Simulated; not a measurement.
# Hg2O6Sc, PBE: a self-consistent calculation at fixed positions

Program: an electronic-structure code (development build), plane waves with its own PAW datasets. The cell is a known structure type with other elements put in, at an estimated volume. It was generated, and needn't be a real material.

## Input

Lengths are in Å, energies in eV and positions fractional. Keys for the starting density, mixing and convergence are left out.

```yaml
crystal:
  lattice:
    - [3.261662, 1.902794, 0.0]
    - [3.261662, -1.902794, 0.0]
    - [0.025687, 0.0, -9.198305]
  atoms:
    - { symbol: Hg, position: [0.631, 0.695, 0.642] }
    - { symbol: Hg, position: [0.305, 0.369, 0.358] }
    - { symbol: O, position: [0.579, 0.749, 0.987] }
    - { symbol: O, position: [0.251, 0.421, 0.013] }
    - { symbol: O, position: [0.659, 0.659, 0.416] }
    - { symbol: O, position: [0.341, 0.341, 0.584] }
    - { symbol: O, position: [0.0, 0.0, 0.803] }
    - { symbol: O, position: [0.0, 0.0, 0.197] }
    - { symbol: Sc, position: [0.0, 0.0, 0.0] }
kpoints:
  mp_grid: { grid: [6, 6, 2], shift: [0.5, 0.5, 0.0] }
magnetization:
  spin_polarized: false
scf:
  occupations: { method: fermi_dirac, width: 0.0726 }
  lower_state_search: "off"
hamiltonian:
  pseudopotentials: { kind: paw }
  xc: pbe
basis:
  ecutwfc: 420
```

## Result

- Free energy: -33153.4416 eV per cell, -3683.7157 eV per atom (its zero depends on the PAW datasets)
- Energy extrapolated to zero smearing: -33153.3367 eV per cell
- Valence electrons: 87
- k-points at the start of the run: 24
- Spin: not polarised

Electrons near each atom are the smooth valence density's integral over a sphere (radii in Å: Hg 1.40, O 0.95, Sc 1.40). The spheres may overlap, only waves up to 11 Å⁻¹ are summed, and the values aren't ionic charges.

| Atom | Electrons |
|---|---|
| Hg 1 | 18.55 |
| Hg 2 | 18.55 |
| O 3 | 5.47 |
| O 4 | 5.47 |
| O 5 | 5.55 |
| O 6 | 5.55 |
| O 7 | 5.51 |
| O 8 | 5.51 |
| Sc 9 | 11.27 |

Long-wave Fourier components of the smooth valence density, as its integral over the cell times exp(-iG·r), in electrons:

| h k l | d, Å | Re | Im |
|---|---|---|---|
| 0 0 1 | 9.198 | -8.05 | 0.00 |
| 0 0 2 | 4.599 | 8.70 | 0.00 |
| 0 1 0 | 3.287 | -6.52 | 5.25 |
| 1 0 0 | 3.287 | -6.52 | -5.25 |
| 1 1 0 | 3.262 | -4.31 | 0.00 |
| 0 1 1 | 3.097 | 4.58 | 4.40 |
| 1 0 1 | 3.097 | 4.58 | -4.40 |
| 0 1 -1 | 3.094 | 31.2 | -2.91 |
| 1 0 -1 | 3.094 | 31.2 | 2.91 |
| 1 1 1 | 3.077 | 29.8 | 0.00 |
| 1 1 -1 | 3.071 | 1.72 | 0.00 |
| 0 0 3 | 3.066 | 30.1 | 0.00 |
| 0 1 2 | 2.676 | 7.60 | -1.56 |
| 1 0 2 | 2.676 | 7.60 | 1.56 |

This state isn't known to be the ground state.
